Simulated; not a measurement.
# VF3, PBE +U: a self-consistent calculation at fixed positions

Program: an electronic-structure code (development build), plane waves with its own PAW datasets. The cell is a known structure type with other elements put in, at an estimated volume. It was generated, and needn't be a real material.

## Input

Lengths are in Å, energies in eV and positions fractional. Keys for the starting density, mixing and convergence are left out.

```yaml
crystal:
  lattice:
    - [3.91409752, 0.0, 0.0]
    - [0.0, 3.91409752, 0.0]
    - [0.0, 0.0, 3.91409752]
  atoms:
    - { symbol: V, position: [0.0, 0.0, 0.0], spin: 2.0 }
    - { symbol: F, position: [0.5, 0.0, 0.0] }
    - { symbol: F, position: [0.0, 0.5, 0.0] }
    - { symbol: F, position: [0.0, 0.0, 0.5] }
kpoints:
  mp_grid: { grid: [5, 5, 5], shift: [0.0, 0.0, 0.0] }
magnetization:
  spin_polarized: true
scf:
  occupations: { method: fermi_dirac }
hamiltonian:
  pseudopotentials: { kind: paw }
  xc: pbe
  hubbard:
    sites: [{ species: V, l: d, u_eff: 3.23 }]
    projectors: all-electron-ortho-atomic
basis:
  ecutwfc: 420
```

## Result

- Free energy: -5338.9260 eV per cell, -1334.7315 eV per atom (its zero depends on the PAW datasets)
- Energy extrapolated to zero smearing: -5338.9260 eV per cell
- Valence electrons: 34
- k-points at the start of the run: 63 (the crystal's symmetry wasn't imposed)
- Spin: collinear
- Total spin moment of the cell: about 2.0 μB

Electrons near each atom are the smooth valence density's integral over a sphere (radii in Å: V 1.40, F 0.96). The spheres may overlap, only waves up to 11 Å⁻¹ are summed, and the values aren't ionic charges. The spin moments are the program's own, from other spheres that don't overlap.

| Atom | Electrons | Spin moment, μB |
|---|---|---|
| V 1 | 12.62 | 1.55 |
| F 2 | 6.76 | 0.01 |
| F 3 | 6.76 | 0.01 |
| F 4 | 6.76 | 0.01 |

Eigenvalues of the Hubbard occupation matrices (spin up; spin down):

- V 1 3d: 0.11 0.18 0.18 0.99 0.99; 0.07 0.07 0.08 0.16 0.16

Long-wave Fourier components of the smooth valence density, as the integral over the cell of the density times exp(-iG·r), in electrons:

| h k l | d, Å | Re | Im |
|---|---|---|---|
| 0 0 1 | 3.914 | 15.5 | 0.00 |
| 0 1 0 | 3.914 | 15.5 | 0.00 |
| 1 0 0 | 3.914 | 15.5 | 0.00 |
| 0 1 1 | 2.768 | 2.38 | 0.00 |
| 0 1 -1 | 2.768 | 2.49 | 0.00 |
| 1 0 1 | 2.768 | 2.38 | 0.00 |
| 1 0 -1 | 2.768 | 2.49 | 0.00 |
| 1 1 0 | 2.768 | 2.49 | 0.00 |
| 1 -1 0 | 2.768 | 2.38 | 0.00 |
| 1 1 1 | 2.260 | -7.01 | 0.00 |
| 1 1 -1 | 2.260 | -6.94 | 0.00 |
| 1 -1 1 | 2.260 | -7.01 | 0.00 |
| 1 -1 -1 | 2.260 | -7.01 | 0.00 |
| 0 0 2 | 1.957 | 17.3 | 0.00 |

This state isn't known to be the ground state.
